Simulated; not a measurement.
# Ag2As2Se4, PBE0: a self-consistent calculation at fixed positions

Program: an electronic-structure code (development build), plane waves with its own PAW datasets. The cell is strained, with displaced atoms. It was generated, and needn't be a real material.

## Input

Lengths are in Å, energies in eV and positions fractional. Keys for the starting density, mixing and convergence are left out.

```yaml
crystal:
  lattice:
    - [6.140117, 3.368106, -0.200353]
    - [-2.001827, 3.290373, -0.002831]
    - [1.875369, 1.018106, 6.707046]
  atoms:
    - { symbol: Ag, position: [0.997863, 0.482312, 0.485067] }
    - { symbol: Ag, position: [0.477368, 0.03863, 0.522301] }
    - { symbol: As, position: [0.993494, 0.998106, 0.015339] }
    - { symbol: As, position: [0.492063, 0.486206, 0.039705] }
    - { symbol: Se, position: [0.236964, 0.513344, 0.776433] }
    - { symbol: Se, position: [0.738716, 0.993517, 0.768028] }
    - { symbol: Se, position: [0.27799, 0.97233, 0.185206] }
    - { symbol: Se, position: [0.771636, 0.45418, 0.207183] }
kpoints:
  mp_grid: { grid: [2, 3, 2], shift: [0, 0, 0] }
magnetization:
  spin_polarized: false
scf:
  occupations: { method: fermi_dirac }
hamiltonian:
  pseudopotentials: { kind: paw }
  xc: pbe0
basis:
  ecutwfc: 420
```

## Result

The hybrid ran on the mesh above. Its free energy and density were then corrected to a 3×5×3 mesh, by adding the change that a PBE run showed between the two meshes.

- Free energy: -46781.9315 eV per cell, -5847.7414 eV per atom (its zero depends on the PAW datasets)
- Valence electrons: 132
- k-points at the start of the run: 8
- Spin: not polarised

Electrons near each atom are the smooth valence density's integral over a sphere (radii in Å: Ag 1.40, As 1.40, Se 1.40). The spheres may overlap, only waves up to 11 Å⁻¹ are summed, and the values aren't ionic charges.

| Atom | Electrons |
|---|---|
| Ag 1 | 17.85 |
| Ag 2 | 17.84 |
| As 3 | 13.73 |
| As 4 | 13.79 |
| Se 5 | 14.91 |
| Se 6 | 14.88 |
| Se 7 | 15.10 |
| Se 8 | 15.05 |

Long-wave Fourier components of the smooth valence density, as the integral over the cell of the density times exp(-iG·r), in electrons:

| h k l | d, Å | Re | Im |
|---|---|---|---|
| 0 0 1 | 6.765 | 5.93 | -2.22 |
| 1 0 0 | 6.728 | -0.23 | -2.20 |
| 1 0 1 | 5.604 | 0.52 | -1.85 |
| 1 0 -1 | 4.224 | -1.06 | 0.80 |
| 0 1 0 | 3.848 | 0.05 | -5.83 |
| 1 0 2 | 3.424 | -0.52 | 6.04 |
| 2 0 1 | 3.410 | -6.25 | -5.40 |
| 1 -1 0 | 3.402 | -16.1 | -2.40 |
| 0 0 2 | 3.383 | 5.93 | -16.3 |
| 2 0 0 | 3.364 | 2.66 | 9.70 |
| 0 1 -1 | 3.349 | 4.32 | -0.87 |
| 0 1 1 | 3.340 | -0.99 | 9.12 |
| 1 1 0 | 3.281 | -5.43 | 1.69 |
| 1 -1 1 | 3.230 | 1.20 | 1.64 |

This state isn't known to be the ground state.
